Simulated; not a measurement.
# NAuCa3, PBEsol: a self-consistent calculation at fixed positions

Program: an electronic-structure code (development build), plane waves with its own PAW datasets. The cell is strained, with displaced atoms. It was generated, and needn't be a real material.

## Input

Lengths are in Å, energies in eV and positions fractional. Keys for the starting density, mixing and convergence are left out.

```yaml
crystal:
  lattice:
    - [4.925483, -0.077799, -0.178086]
    - [-0.077799, 4.669466, -0.38965]
    - [-0.178086, -0.38965, 4.686481]
  atoms:
    - { symbol: "N", position: [0.479436, 0.531527, 0.511368] }
    - { symbol: Au, position: [0.039316, 0.030062, 0.010847] }
    - { symbol: Ca, position: [0.021894, 0.534117, 0.556511] }
    - { symbol: Ca, position: [0.498612, 0.943834, 0.548916] }
    - { symbol: Ca, position: [0.451324, 0.525552, 0.970065] }
kpoints:
  mp_grid: { grid: [4, 4, 4], shift: [0.5, 0.0, 0.0] }
magnetization:
  spin_polarized: false
scf:
  occupations: { method: fermi_dirac }
  lower_state_search: "off"
hamiltonian:
  pseudopotentials: { kind: paw }
  xc: pbesol
basis:
  ecutwfc: 420
```

## Result

- Free energy: -18768.6866 eV per cell, -3753.7373 eV per atom (its zero depends on the PAW datasets)
- Energy extrapolated to zero smearing: -18768.6443 eV per cell
- Valence electrons: 54
- k-points at the start of the run: 32
- Spin: not polarised

Electrons near each atom are the smooth valence density's integral over a sphere (radii in Å: N 1.02, Au 1.40, Ca 1.40). The spheres may overlap, only waves up to 11 Å⁻¹ are summed, and the values aren't ionic charges.

| Atom | Electrons |
|---|---|
| N 1 | 4.90 |
| Au 2 | 17.80 |
| Ca 3 | 8.63 |
| Ca 4 | 9.02 |
| Ca 5 | 8.72 |

Long-wave Fourier components of the smooth valence density, as the integral over the cell of the density times exp(-iG·r), in electrons:

| h k l | d, Å | Re | Im |
|---|---|---|---|
| 1 0 0 | 4.912 | 3.28 | -7.93 |
| 0 0 1 | 4.628 | 4.07 | 5.57 |
| 0 1 0 | 4.618 | 3.07 | 3.38 |
| 0 1 -1 | 3.582 | 12.6 | -3.01 |
| 1 0 -1 | 3.508 | 10.6 | -1.71 |
| 1 -1 0 | 3.437 | 10.2 | 4.93 |
| 1 1 0 | 3.296 | 9.96 | -4.78 |
| 1 0 1 | 3.244 | 11.0 | -5.43 |
| 0 1 1 | 3.026 | 8.31 | -7.38 |
| 1 1 -1 | 2.934 | 22.5 | -0.92 |
| 1 -1 1 | 2.856 | 21.5 | -3.75 |
| 1 -1 -1 | 2.672 | 22.1 | 2.13 |
| 1 1 1 | 2.490 | 18.5 | -5.48 |
| 2 0 0 | 2.456 | 24.1 | -2.19 |

This state isn't known to be the ground state.
